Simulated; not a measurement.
# Sn2OK2Pb2, r2SCAN with spin-orbit coupling: a self-consistent calculation at fixed positions

Program: an electronic-structure code (development build), plane waves with its own PAW datasets. The cell is a known structure type with other elements put in, at an estimated volume. It was generated, and needn't be a real material.

## Input

Lengths are in Å, energies in eV and positions fractional. Keys for the starting density, mixing and convergence are left out.

```yaml
crystal:
  lattice:
    - [2.894752, 5.013855, 0.0]
    - [-2.894752, 5.013855, 0.0]
    - [0.0, 0.0, 7.805034]
  atoms:
    - { symbol: Sn, position: [0.0, 0.0, 0.28] }
    - { symbol: Sn, position: [0.0, 0.0, 0.72] }
    - { symbol: O, position: [0.0, 0.0, 0.5] }
    - { symbol: K, position: [0.3333, 0.3334, 0.5] }
    - { symbol: K, position: [0.6667, 0.6666, 0.5] }
    - { symbol: Pb, position: [0.3333, 0.3334, 0.0] }
    - { symbol: Pb, position: [0.6667, 0.6666, 0.0] }
kpoints:
  mp_grid: { grid: [4, 4, 3], shift: [0.0, 0.0, 0.5] }
magnetization:
  noncollinear: true
  spin_orbit: true
scf:
  occupations: { method: fermi_dirac }
hamiltonian:
  pseudopotentials: { kind: paw_fr }
  xc: r2scan
basis:
  ecutwfc: 500
```

## Result

- Free energy: -39480.2706 eV per cell, -5640.0387 eV per atom (its zero depends on the PAW datasets)
- Energy extrapolated to zero smearing: -39480.2090 eV per cell
- Valence electrons: 80
- k-points at the start of the run: 14
- Spin: spinor wavefunctions, with every site's spin moment under 0.01 μB

Electrons near each atom are the smooth valence density's integral over a sphere (radii in Å: Sn 1.40, O 0.95, K 1.40, Pb 1.40). The spheres may overlap, only waves up to 11 Å⁻¹ are summed, and the values aren't ionic charges.

| Atom | Electrons |
|---|---|
| Sn 1 | 12.88 |
| Sn 2 | 12.88 |
| O 3 | 6.11 |
| K 4 | 7.84 |
| K 5 | 7.84 |
| Pb 6 | 11.93 |
| Pb 7 | 11.93 |

Long-wave Fourier components of the smooth valence density, as its integral over the cell times exp(-iG·r), in electrons:

| h k l | d, Å | Re | Im |
|---|---|---|---|
| 0 0 1 | 7.805 | -1.04 | 0.00 |
| 0 1 0 | 5.014 | 10.0 | 0.00 |
| 1 0 0 | 5.014 | 10.0 | 0.00 |
| 1 1 0 | 5.014 | 10.0 | 0.00 |
| 0 1 1 | 4.218 | -12.6 | 0.00 |
| 0 1 -1 | 4.218 | -12.6 | 0.00 |
| 1 0 1 | 4.218 | -12.6 | 0.00 |
| 1 0 -1 | 4.218 | -12.6 | 0.00 |
| 1 1 1 | 4.218 | -12.6 | 0.00 |
| 1 1 -1 | 4.218 | -12.6 | 0.00 |
| 0 0 2 | 3.902 | 17.0 | 0.00 |
| 0 1 2 | 3.080 | -23.7 | 0.00 |
| 0 1 -2 | 3.080 | -23.7 | 0.00 |
| 1 0 2 | 3.080 | -23.7 | 0.00 |

This state isn't known to be the ground state.
